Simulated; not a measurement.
# SbNi2Li3O5, LDA: a self-consistent calculation at fixed positions

Program: an electronic-structure code (development build), plane waves with its own PAW datasets. The cell is a crystal's, with a point defect. It was generated, and needn't be a real material.

## Input

Lengths are in Å, energies in eV and positions fractional. Keys for the starting density, mixing and convergence are left out.

```yaml
crystal:
  lattice:
    - [2.560146, 4.507734, -0.086723]
    - [2.568812, -4.512742, 0.074591]
    - [1.731559, 0.085672, -4.808591]
  atoms:
    - { symbol: Sb, position: [0.008998, 0.996514, 0.990422] }
    - { symbol: Ni, position: [0.341361, 0.67984, 0.029775] }
    - { symbol: Ni, position: [0.598507, 0.272136, 0.034083] }
    - { symbol: Li, position: [0.162831, 0.84884, 0.492781] }
    - { symbol: Li, position: [0.821692, 0.155352, 0.457862] }
    - { symbol: Li, position: [0.492263, 0.496619, 0.528603] }
    - { symbol: O, position: [0.773338, 0.737183, 0.736825] }
    - { symbol: O, position: [0.280556, 0.254594, 0.20933] }
    - { symbol: O, position: [0.404903, 0.123519, 0.785144] }
    - { symbol: O, position: [0.934842, 0.61554, 0.282753] }
    - { symbol: O, position: [0.074194, 0.381325, 0.775653] }
kpoints:
  mp_grid: { grid: [4, 4, 4], shift: [0.0, 0.5, 0.0] }
magnetization:
  spin_polarized: false
scf:
  occupations: { method: fermi_dirac }
  lower_state_search: "off"
hamiltonian:
  pseudopotentials: { kind: paw }
  xc: lda
basis:
  ecutwfc: 420
```

## Result

- Free energy: -21262.3618 eV per cell, -1932.9420 eV per atom (its zero depends on the PAW datasets)
- Energy extrapolated to zero smearing: -21262.2081 eV per cell
- Valence electrons: 90
- k-points at the start of the run: 32
- Spin: not polarised

Electrons near each atom are the smooth valence density's integral over a sphere (radii in Å: Sb 1.40, Ni 1.38, Li 1.40, O 0.95). The spheres may overlap, only waves up to 11 Å⁻¹ are summed, and the values aren't ionic charges.

| Atom | Electrons |
|---|---|
| Sb 1 | 14.02 |
| Ni 2 | 17.50 |
| Ni 3 | 18.70 |
| Li 4 | 3.74 |
| Li 5 | 2.86 |
| Li 6 | 3.55 |
| O 7 | 5.62 |
| O 8 | 5.81 |
| O 9 | 5.84 |
| O 10 | 5.61 |
| O 11 | 5.64 |

Long-wave Fourier components of the smooth valence density, as its integral over the cell times exp(-iG·r), in electrons:

| h k l | d, Å | Re | Im |
|---|---|---|---|
| 0 0 1 | 4.802 | 37.7 | -0.45 |
| 1 -1 0 | 4.508 | 1.32 | -8.58 |
| 0 1 0 | 4.277 | -2.01 | -4.77 |
| 1 0 0 | 4.227 | -5.08 | -7.69 |
| 1 0 1 | 3.829 | -13.8 | -5.77 |
| 0 1 1 | 3.773 | 2.05 | 0.09 |
| 1 -1 1 | 3.348 | -7.64 | 3.15 |
| 1 -1 -1 | 3.229 | -0.24 | -3.95 |
| 0 1 -1 | 2.819 | 2.34 | -7.82 |
| 1 0 -1 | 2.768 | -8.03 | -7.76 |
| 1 -2 0 | 2.567 | 25.6 | -6.80 |
| 2 -1 0 | 2.534 | 24.8 | 7.53 |
| 1 1 1 | 2.528 | 25.3 | -1.29 |
| 2 -1 1 | 2.465 | 17.3 | 3.42 |

This state isn't known to be the ground state.
